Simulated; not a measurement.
# La2Al8Co2, PBE: a self-consistent calculation at fixed positions

Program: an electronic-structure code (development build), plane waves with its own PAW datasets. The cell is a slab in vacuum. It was generated, and needn't be a real material.

## Input

Lengths are in Å, energies in eV and positions fractional. Keys for the starting density, mixing and convergence are left out.

```yaml
crystal:
  lattice:
    - [7.895123, 0.0, 0.0]
    - [0.089838, -7.146011, 0.0]
    - [0.0, 0.0, 14.620759]
  atoms:
    - { symbol: La, position: [0.225098, 0.409223, 0.066127] }
    - { symbol: La, position: [0.737411, 0.574729, 0.050363] }
    - { symbol: Al, position: [0.979208, 0.060579, 0.085591] }
    - { symbol: Al, position: [0.528807, 0.014825, 0.075775] }
    - { symbol: Al, position: [0.209246, 0.017034, 0.223629] }
    - { symbol: Al, position: [0.765801, 0.001999, 0.221206] }
    - { symbol: Co, position: [0.241612, 0.852222, 0.07065] }
    - { symbol: Co, position: [0.754602, 0.149944, 0.072572] }
    - { symbol: Al, position: [0.030787, 0.695094, 0.222765] }
    - { symbol: Al, position: [0.453539, 0.677037, 0.195622] }
    - { symbol: Al, position: [0.566244, 0.268769, 0.215106] }
    - { symbol: Al, position: [0.936669, 0.292659, 0.213371] }
kpoints:
  mp_grid: { grid: [3, 3, 1], shift: [0.5, 0.0, 0.0] }
magnetization:
  spin_polarized: false
scf:
  occupations: { method: fermi_dirac, width: 0.1311 }
  lower_state_search: "off"
hamiltonian:
  pseudopotentials: { kind: paw }
  xc: pbe
basis:
  ecutwfc: 420
```

## Result

- Free energy: -27044.4334 eV per cell, -2253.7028 eV per atom (its zero depends on the PAW datasets)
- Energy extrapolated to zero smearing: -27044.1018 eV per cell
- Valence electrons: 80
- k-points at the start of the run: 5
- Spin: not polarised

Electrons near each atom are the smooth valence density's integral over a sphere (radii in Å: La 1.40, Al 1.40, Co 1.39). The spheres may overlap, only waves up to 11 Å⁻¹ are summed, and the values aren't ionic charges.

| Atom | Electrons |
|---|---|
| La 1 | 8.16 |
| La 2 | 8.14 |
| Al 3 | 2.94 |
| Al 4 | 2.36 |
| Al 5 | 1.86 |
| Al 6 | 2.13 |
| Co 7 | 16.36 |
| Co 8 | 17.15 |
| Al 9 | 1.75 |
| Al 10 | 1.76 |
| Al 11 | 1.91 |
| Al 12 | 2.04 |

Long-wave Fourier components of the smooth valence density, as the integral over the cell of the density times exp(-iG·r), in electrons:

| h k l | d, Å | Re | Im |
|---|---|---|---|
| 0 0 1 | 14.621 | 58.1 | -41.3 |
| 1 0 0 | 7.894 | 3.01 | 1.72 |
| 0 0 2 | 7.310 | 23.4 | -47.1 |
| 0 1 0 | 7.146 | 10.3 | -2.65 |
| 1 0 1 | 6.947 | 2.12 | -0.87 |
| 1 0 -1 | 6.947 | 1.04 | 3.08 |
| 0 1 1 | 6.420 | 5.34 | -8.08 |
| 0 1 -1 | 6.420 | 9.20 | 5.05 |
| 1 0 2 | 5.364 | -0.08 | -0.91 |
| 1 0 -2 | 5.364 | 0.07 | 1.93 |
| 1 1 0 | 5.331 | 20.4 | -0.85 |
| 1 -1 0 | 5.265 | -18.8 | 1.29 |
| 0 1 2 | 5.110 | 0.34 | -8.15 |
| 0 1 -2 | 5.110 | 4.25 | 8.68 |

This state isn't known to be the ground state. Spin polarisation was switched off, and a magnetic state may lie much lower.
